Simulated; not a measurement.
# CrF3K, HSE06: a self-consistent calculation at fixed positions

Program: an electronic-structure code (development build), plane waves with its own PAW datasets. The cell is a known structure type with other elements put in, at an estimated volume. It was generated, and needn't be a real material.

## Input

Lengths are in Å, energies in eV and positions fractional. Keys for the starting density, mixing and convergence are left out.

```yaml
crystal:
  lattice:
    - [4.062475, 0.0, 0.0]
    - [0.0, 4.062475, 0.0]
    - [0.0, 0.0, 4.062475]
  atoms:
    - { symbol: Cr, position: [0.5, 0.5, 0.5], spin: 3.0 }
    - { symbol: F, position: [0.5, 0.5, 0.0] }
    - { symbol: F, position: [0.0, 0.5, 0.5] }
    - { symbol: F, position: [0.5, 0.0, 0.5] }
    - { symbol: K, position: [0.0, 0.0, 0.0] }
kpoints:
  mp_grid: { grid: [5, 5, 5], shift: [0, 0, 0] }
magnetization:
  spin_polarized: true
scf:
  occupations: { method: cold, width: 0.0906 }
hamiltonian:
  pseudopotentials: { kind: paw }
  xc: hse06
basis:
  ecutwfc: 420
```

## Result

- Free energy: -7344.9145 eV per cell, -1468.9829 eV per atom (its zero depends on the PAW datasets)
- Energy extrapolated to zero smearing: -7344.9145 eV per cell
- Valence electrons: 44
- k-points at the start of the run: 10
- Spin: collinear
- Total spin moment of the cell: about 4.0 μB

Electrons near each atom are the smooth valence density's integral over a sphere (radii in Å: Cr 1.40, F 0.96, K 1.40). The spheres may overlap, only waves up to 11 Å⁻¹ are summed, and the values aren't ionic charges. The spin moments are the program's own, from other spheres that don't overlap.

| Atom | Electrons | Spin moment, μB |
|---|---|---|
| Cr 1 | 13.56 | 3.20 |
| F 2 | 6.80 | 0.06 |
| F 3 | 6.80 | 0.06 |
| F 4 | 6.78 | 0.01 |
| K 5 | 7.83 | 0.00 |

Long-wave Fourier components of the smooth valence density, as its integral over the cell times exp(-iG·r), in electrons:

| h k l | d, Å | Re | Im |
|---|---|---|---|
| 0 0 1 | 4.062 | -10.8 | 0.00 |
| 0 1 0 | 4.062 | -10.9 | 0.00 |
| 1 0 0 | 4.062 | -10.8 | 0.00 |
| 0 1 1 | 2.873 | 8.61 | 0.00 |
| 0 1 -1 | 2.873 | 8.61 | 0.00 |
| 1 0 1 | 2.873 | 8.50 | 0.00 |
| 1 0 -1 | 2.873 | 8.50 | 0.00 |
| 1 1 0 | 2.873 | 8.61 | 0.00 |
| 1 -1 0 | 2.873 | 8.61 | 0.00 |
| 1 1 1 | 2.345 | 10.0 | 0.00 |
| 1 1 -1 | 2.345 | 10.0 | 0.00 |
| 1 -1 1 | 2.345 | 10.0 | 0.00 |
| 1 -1 -1 | 2.345 | 10.0 | 0.00 |
| 0 0 2 | 2.031 | 22.1 | 0.00 |

This state isn't known to be the ground state. A hybrid can settle in a wrong state on a partly filled d or f shell, so these values are doubtful.
